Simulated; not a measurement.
# Si3C2Y2, r2SCAN: a self-consistent calculation at fixed positions

Program: an electronic-structure code (development build), plane waves with its own PAW datasets. The cell is a known structure type with other elements put in, then strained and with its atoms displaced. It was generated, and needn't be a real material.

## Input

Lengths are in Å, energies in eV and positions fractional. Keys for the starting density, mixing and convergence are left out.

```yaml
crystal:
  lattice:
    - [3.707199, 0.001151, 0.003019]
    - [1.851272, -7.50309, -0.001104]
    - [-0.00322, -0.001379, -3.955591]
  atoms:
    - { symbol: Si, position: [0.005214, 0.994603, 0.013141] }
    - { symbol: C, position: [0.133462, 0.792726, 0.004134] }
    - { symbol: C, position: [0.920903, 0.205201, 0.999187] }
    - { symbol: Si, position: [0.214586, 0.565183, 0.013327] }
    - { symbol: Si, position: [0.799863, 0.431887, 0.998933] }
    - { symbol: "Y", position: [0.365239, 0.28477, 0.502198] }
    - { symbol: "Y", position: [0.654668, 0.726562, 0.496118] }
kpoints:
  mp_grid: { grid: [5, 3, 5], shift: [0.0, 0.5, 0.0] }
magnetization:
  spin_polarized: false
scf:
  occupations: { method: cold, width: 0.0592 }
  lower_state_search: "off"
hamiltonian:
  pseudopotentials: { kind: paw }
  xc: r2scan
basis:
  ecutwfc: 500
```

## Result

- Free energy: -10138.5421 eV per cell, -1448.3632 eV per atom (its zero depends on the PAW datasets)
- Energy extrapolated to zero smearing: -10138.5418 eV per cell
- Valence electrons: 42
- k-points at the start of the run: 38
- Spin: not polarised

Electrons near each atom are the smooth valence density's integral over a sphere (radii in Å: Si 1.40, C 1.06, Y 1.40). The spheres may overlap, only waves up to 11 Å⁻¹ are summed, and the values aren't ionic charges.

| Atom | Electrons |
|---|---|
| Si 1 | 5.04 |
| C 2 | 4.36 |
| C 3 | 4.28 |
| Si 4 | 4.70 |
| Si 5 | 4.72 |
| Y 6 | 8.95 |
| Y 7 | 8.92 |

Long-wave Fourier components of the smooth valence density, as its integral over the cell times exp(-iG·r), in electrons:

| h k l | d, Å | Re | Im |
|---|---|---|---|
| 0 1 0 | 7.504 | -4.26 | 0.18 |
| 0 0 1 | 3.956 | -1.80 | -0.47 |
| 0 2 0 | 3.752 | -13.0 | 0.97 |
| 1 0 0 | 3.599 | -0.78 | -0.39 |
| 1 1 0 | 3.599 | -1.67 | 0.07 |
| 0 1 1 | 3.500 | 2.82 | -0.08 |
| 0 1 -1 | 3.498 | 2.03 | 0.00 |
| 1 -1 0 | 2.979 | 7.08 | 0.08 |
| 1 2 0 | 2.978 | 7.10 | -0.83 |
| 0 2 1 | 2.723 | 6.54 | -0.59 |
| 0 2 -1 | 2.721 | 6.69 | -0.53 |
| 1 0 -1 | 2.665 | 10.0 | -0.92 |
| 1 1 -1 | 2.664 | 10.4 | -1.11 |
| 1 1 1 | 2.660 | 10.3 | -1.22 |

This state isn't known to be the ground state.
